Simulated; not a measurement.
# O4Cs4Cu4, r2SCAN: a self-consistent calculation at fixed positions

Program: an electronic-structure code (development build), plane waves with its own PAW datasets. The cell matches entry 1536681 of the Crystallography Open Database, at 0.983 times its volume per atom.

## Input

Lengths are in Å, energies in eV and positions fractional. Keys for the starting density, mixing and convergence are left out.

```yaml
crystal:
  lattice:
    - [-10.11228173, 0.0, 0.0]
    - [0.0, -5.08894713, 2.93218393]
    - [0.0, 5.08894713, 2.93218393]
  atoms:
    - { symbol: O, position: [0.375, 0.1337, 0.8679] }
    - { symbol: O, position: [0.875, 0.1337, 0.8679] }
    - { symbol: O, position: [0.125, 0.8679, 0.1337] }
    - { symbol: O, position: [0.625, 0.8679, 0.1337] }
    - { symbol: Cs, position: [0.375, 0.6725, 0.3275] }
    - { symbol: Cs, position: [0.875, 0.6725, 0.3275] }
    - { symbol: Cs, position: [0.125, 0.3275, 0.6725] }
    - { symbol: Cs, position: [0.625, 0.3275, 0.6725] }
    - { symbol: Cu, position: [0.0, 0.0062, 0.0062] }
    - { symbol: Cu, position: [0.5, 0.0062, 0.0062] }
    - { symbol: Cu, position: [0.25, 0.0062, 0.0062] }
    - { symbol: Cu, position: [0.75, 0.0062, 0.0062] }
kpoints:
  mp_grid: { grid: [2, 4, 4], shift: [0.0, 0.5, 0.5] }
magnetization:
  spin_polarized: true
scf:
  occupations: { method: fermi_dirac }
hamiltonian:
  pseudopotentials: { kind: paw }
  xc: r2scan
basis:
  ecutwfc: 500
```

## Result

- Free energy: -51545.2122 eV per cell, -4295.4344 eV per atom (its zero depends on the PAW datasets)
- Energy extrapolated to zero smearing: -51545.2119 eV per cell
- Valence electrons: 136
- k-points at the start of the run: 12
- Spin: collinear, with every site's spin moment under 0.01 μB

Electrons near each atom are the smooth valence density's integral over a sphere (radii in Å: O 0.95, Cs 1.40, Cu 1.40). The spheres may overlap, only waves up to 11 Å⁻¹ are summed, and the values aren't ionic charges.

| Atom | Electrons |
|---|---|
| O 1 | 5.66 |
| O 2 | 5.66 |
| O 3 | 5.66 |
| O 4 | 5.66 |
| Cs 5 | 6.68 |
| Cs 6 | 6.68 |
| Cs 7 | 6.68 |
| Cs 8 | 6.68 |
| Cu 9 | 19.10 |
| Cu 10 | 19.10 |
| Cu 11 | 19.10 |
| Cu 12 | 19.10 |

Long-wave Fourier components of the smooth valence density, as the integral over the cell of the density times exp(-iG·r), in electrons:

| h k l | d, Å | Re | Im |
|---|---|---|---|
| 0 1 -1 | 5.089 | 52.8 | 0.00 |
| 0 0 1 | 5.081 | 72.6 | -2.76 |
| 0 1 0 | 5.081 | 72.6 | -2.76 |
| 2 1 -1 | 3.587 | 33.6 | 0.00 |
| 2 -1 1 | 3.587 | -33.6 | 0.00 |
| 2 0 1 | 3.584 | -0.50 | 0.07 |
| 2 0 -1 | 3.584 | 0.50 | 0.07 |
| 2 1 0 | 3.584 | 0.50 | -0.07 |
| 2 -1 0 | 3.584 | -0.50 | -0.07 |
| 0 1 -2 | 2.937 | 54.5 | 2.18 |
| 0 2 -1 | 2.937 | 54.5 | -2.18 |
| 0 1 1 | 2.932 | 86.3 | -4.67 |
| 0 2 -2 | 2.545 | 35.1 | 0.00 |
| 0 0 2 | 2.541 | 47.2 | -4.14 |

This state isn't known to be the ground state.
